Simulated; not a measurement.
# Cr2Mn2Li2O8, a composed functional: a self-consistent calculation at fixed positions

Program: an electronic-structure code (development build), plane waves with its own PAW datasets. The cell is a known structure type with other elements put in, at an estimated volume. It was generated, and needn't be a real material.

## Input

Lengths are in Å, energies in eV and positions fractional. Keys for the starting density, mixing and convergence are left out.

```yaml
crystal:
  lattice:
    - [0.0, 5.8503547, 0.0]
    - [5.6912578, 0.0, 0.0]
    - [2.8456284, 2.92517735, -4.40538779]
  atoms:
    - { symbol: Cr, position: [0.637, 0.387, 0.226] }
    - { symbol: Cr, position: [0.363, 0.613, 0.774] }
    - { symbol: Mn, position: [0.0, 0.0, 0.0] }
    - { symbol: Mn, position: [0.5, 0.0, 0.0] }
    - { symbol: Li, position: [0.0, 0.0, 0.5] }
    - { symbol: Li, position: [0.0, 0.5, 0.5] }
    - { symbol: O, position: [0.285, 0.275, 0.45] }
    - { symbol: O, position: [0.765, 0.275, 0.45] }
    - { symbol: O, position: [0.715, 0.725, 0.55] }
    - { symbol: O, position: [0.235, 0.725, 0.55] }
    - { symbol: O, position: [0.25, 0.23, 0.0] }
    - { symbol: O, position: [0.25, 0.77, 0.0] }
    - { symbol: O, position: [0.75, 0.23, 0.0] }
    - { symbol: O, position: [0.75, 0.77, 0.0] }
kpoints:
  mp_grid: { grid: [4, 4, 4], shift: [0.0, 0.0, 0.5] }
magnetization:
  spin_polarized: false
scf:
  occupations: { method: fermi_dirac }
  lower_state_search: "off"
hamiltonian:
  pseudopotentials: { kind: paw }
  xc: { exchange: r2scan, correlation: pbesol }
basis:
  ecutwfc: 500
```

## Result

- Free energy: -19561.3580 eV per cell, -1397.2399 eV per atom (its zero depends on the PAW datasets)
- Energy extrapolated to zero smearing: -19561.1485 eV per cell
- Valence electrons: 112
- k-points at the start of the run: 17
- Spin: not polarised

Electrons near each atom are the smooth valence density's integral over a sphere (radii in Å: Cr 1.40, Mn 1.40, Li 1.40, O 0.95). The spheres may overlap, only waves up to 11 Å⁻¹ are summed, and the values aren't ionic charges.

| Atom | Electrons |
|---|---|
| Cr 1 | 15.16 |
| Cr 2 | 15.16 |
| Mn 3 | 14.84 |
| Mn 4 | 14.84 |
| Li 5 | 3.20 |
| Li 6 | 3.20 |
| O 7 | 5.70 |
| O 8 | 5.70 |
| O 9 | 5.70 |
| O 10 | 5.70 |
| O 11 | 5.78 |
| O 12 | 5.78 |
| O 13 | 5.78 |
| O 14 | 5.78 |

Long-wave Fourier components of the smooth valence density, as its integral over the cell times exp(-iG·r), in electrons:

| h k l | d, Å | Re | Im |
|---|---|---|---|
| 1 0 0 | 4.874 | -11.7 | 0.00 |
| 1 0 1 | 4.874 | 11.7 | 0.00 |
| 0 1 0 | 4.781 | 7.16 | 0.00 |
| 0 1 1 | 4.781 | 7.16 | 0.00 |
| 0 0 1 | 4.405 | 24.3 | 0.00 |
| 1 1 0 | 2.993 | 18.4 | 0.00 |
| 1 1 2 | 2.993 | -18.4 | 0.00 |
| 1 -1 1 | 2.993 | -18.4 | 0.00 |
| 1 -1 -1 | 2.993 | 18.4 | 0.00 |
| 2 0 1 | 2.925 | -1.59 | 0.00 |
| 0 2 1 | 2.846 | 34.4 | 0.00 |
| 1 0 -1 | 2.625 | -16.7 | 0.00 |
| 1 0 2 | 2.625 | 16.7 | 0.00 |
| 0 1 2 | 2.610 | 37.4 | 0.00 |

This state isn't known to be the ground state.
